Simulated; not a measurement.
# Ce4Ge4Ti4, PBE: a self-consistent calculation at fixed positions

Program: an electronic-structure code (development build), plane waves with its own PAW datasets. The cell is a known structure type with other elements put in, at an estimated volume. It was generated, and needn't be a real material.

## Input

Lengths are in Å, energies in eV and positions fractional. Keys for the starting density, mixing and convergence are left out.

```yaml
crystal:
  lattice:
    - [4.16623524, 0.0, 7.83264753]
    - [0.0, 4.16623524, 0.0]
    - [4.16623524, 0.0, -7.83264753]
  atoms:
    - { symbol: Ce, position: [0.4535, 0.25, 0.7965] }
    - { symbol: Ce, position: [0.9535, 0.25, 0.2965] }
    - { symbol: Ce, position: [0.0465, 0.75, 0.7035] }
    - { symbol: Ce, position: [0.5465, 0.75, 0.2035] }
    - { symbol: Ge, position: [0.252, 0.25, 0.998] }
    - { symbol: Ge, position: [0.752, 0.25, 0.498] }
    - { symbol: Ge, position: [0.248, 0.75, 0.502] }
    - { symbol: Ge, position: [0.748, 0.75, 0.002] }
    - { symbol: Ti, position: [0.375, 0.25, 0.375] }
    - { symbol: Ti, position: [0.875, 0.25, 0.875] }
    - { symbol: Ti, position: [0.125, 0.75, 0.125] }
    - { symbol: Ti, position: [0.625, 0.75, 0.625] }
kpoints:
  mp_grid: { grid: [3, 4, 3], shift: [0.5, 0.0, 0.5] }
magnetization:
  spin_polarized: true
scf:
  occupations: { method: fermi_dirac }
hamiltonian:
  pseudopotentials: { kind: paw }
  xc: pbe
basis:
  ecutwfc: 420
```

## Result

- Free energy: -53487.7540 eV per cell, -4457.3128 eV per atom (its zero depends on the PAW datasets)
- Energy extrapolated to zero smearing: -53487.2846 eV per cell
- Valence electrons: 152
- k-points at the start of the run: 12
- Spin: collinear
- Total spin moment of the cell: about 2.9 μB

Electrons near each atom are the smooth valence density's integral over a sphere (radii in Å: Ce 1.40, Ge 1.40, Ti 1.40). The spheres may overlap, only waves up to 11 Å⁻¹ are summed, and the values aren't ionic charges. The spin moments are the program's own, from other spheres that don't overlap.

| Atom | Electrons | Spin moment, μB |
|---|---|---|
| Ce 1 | 9.38 | 0.63 |
| Ce 2 | 9.38 | 0.63 |
| Ce 3 | 9.38 | 0.63 |
| Ce 4 | 9.38 | 0.63 |
| Ge 5 | 13.13 | -0.01 |
| Ge 6 | 13.13 | -0.01 |
| Ge 7 | 13.13 | -0.01 |
| Ge 8 | 13.13 | -0.01 |
| Ti 9 | 10.70 | -0.13 |
| Ti 10 | 10.70 | -0.13 |
| Ti 11 | 10.70 | -0.13 |
| Ti 12 | 10.70 | -0.13 |

Long-wave Fourier components of the smooth valence density, as its integral over the cell times exp(-iG·r), in electrons:

| h k l | d, Å | Re | Im |
|---|---|---|---|
| 1 0 -1 | 7.833 | 20.2 | 0.00 |
| 2 0 -2 | 3.916 | -20.0 | 0.00 |
| 0 0 2 | 3.678 | 22.7 | 0.00 |
| 1 1 -1 | 3.678 | -22.7 | 0.00 |
| 1 -1 -1 | 3.678 | 22.7 | 0.00 |
| 2 0 0 | 3.678 | -22.7 | 0.00 |
| 1 1 1 | 2.946 | -27.5 | 0.00 |
| 1 -1 1 | 2.946 | 27.5 | 0.00 |
| 3 0 -1 | 2.853 | -13.1 | 0.00 |
| 1 0 -3 | 2.853 | 13.1 | 0.00 |
| 2 1 -2 | 2.853 | -13.1 | 0.00 |
| 2 -1 -2 | 2.853 | 13.1 | 0.00 |
| 0 1 2 | 2.757 | 36.4 | 0.00 |
| 0 1 -2 | 2.757 | -36.4 | 0.00 |

This state isn't known to be the ground state. An open f shell has many self-consistent states, and a run often ends in a higher one.
